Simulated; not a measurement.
# Pr2B2Rh6, PBE: a self-consistent calculation at fixed positions

Program: an electronic-structure code (development build), plane waves with its own PAW datasets. The cell is a known structure type with other elements put in, at an estimated volume. It was generated, and needn't be a real material.

## Input

Lengths are in Å, energies in eV and positions fractional. Keys for the starting density, mixing and convergence are left out.

```yaml
crystal:
  lattice:
    - [4.25164794, 0.0, 0.0]
    - [0.0, 8.50329589, 0.0]
    - [0.0, 0.0, 4.25164794]
  atoms:
    - { symbol: Pr, position: [0.0, 0.0, 0.0] }
    - { symbol: Pr, position: [0.0, 0.5, 0.0] }
    - { symbol: B, position: [0.5, 0.25, 0.5] }
    - { symbol: B, position: [0.5, 0.75, 0.5] }
    - { symbol: Rh, position: [0.0, 0.25, 0.5] }
    - { symbol: Rh, position: [0.0, 0.75, 0.5] }
    - { symbol: Rh, position: [0.5, 0.0, 0.5] }
    - { symbol: Rh, position: [0.5, 0.5, 0.5] }
    - { symbol: Rh, position: [0.5, 0.25, 0.0] }
    - { symbol: Rh, position: [0.5, 0.75, 0.0] }
kpoints:
  mp_grid: { grid: [4, 2, 4], shift: [0.0, 0.0, 0.0] }
magnetization:
  spin_polarized: true
scf:
  occupations: { method: gaussian, width: 0.0992 }
hamiltonian:
  pseudopotentials: { kind: paw }
  xc: pbe
basis:
  ecutwfc: 420
```

## Result

- Free energy: -52605.2558 eV per cell, -5260.5256 eV per atom (its zero depends on the PAW datasets)
- Energy extrapolated to zero smearing: -52605.2022 eV per cell
- Valence electrons: 134
- k-points at the start of the run: 12
- Spin: collinear
- Total spin moment of the cell: about 2.8 μB

Electrons near each atom are the smooth valence density's integral over a sphere (radii in Å: Pr 1.40, B 1.15, Rh 1.40). The spheres may overlap, only waves up to 11 Å⁻¹ are summed, and the values aren't ionic charges. The spin moments are the program's own, from other spheres that don't overlap.

| Atom | Electrons | Spin moment, μB |
|---|---|---|
| Pr 1 | 10.53 | 1.79 |
| Pr 2 | 10.53 | 1.79 |
| B 3 | 3.27 | 0.01 |
| B 4 | 3.27 | 0.01 |
| Rh 5 | 16.41 | -0.15 |
| Rh 6 | 16.41 | -0.15 |
| Rh 7 | 16.41 | -0.15 |
| Rh 8 | 16.41 | -0.15 |
| Rh 9 | 16.41 | -0.15 |
| Rh 10 | 16.41 | -0.15 |

Long-wave Fourier components of the smooth valence density, as its integral over the cell times exp(-iG·r), in electrons:

| h k l | d, Å | Re | Im |
|---|---|---|---|
| 0 2 0 | 4.252 | -14.2 | 0.00 |
| 0 0 1 | 4.252 | -14.2 | 0.00 |
| 1 0 0 | 4.252 | -14.2 | 0.00 |
| 0 2 1 | 3.006 | -7.63 | 0.00 |
| 0 2 -1 | 3.006 | -7.63 | 0.00 |
| 1 2 0 | 3.006 | -7.63 | 0.00 |
| 1 -2 0 | 3.006 | -7.63 | 0.00 |
| 1 0 1 | 3.006 | -7.63 | 0.00 |
| 1 0 -1 | 3.006 | -7.63 | 0.00 |
| 1 2 1 | 2.455 | 58.6 | 0.00 |
| 1 2 -1 | 2.455 | 58.6 | 0.00 |
| 1 -2 1 | 2.455 | 58.6 | 0.00 |
| 1 -2 -1 | 2.455 | 58.6 | 0.00 |
| 0 4 0 | 2.126 | 50.5 | 0.00 |

This state isn't known to be the ground state. An open f shell has many self-consistent states, and a run often ends in a higher one.
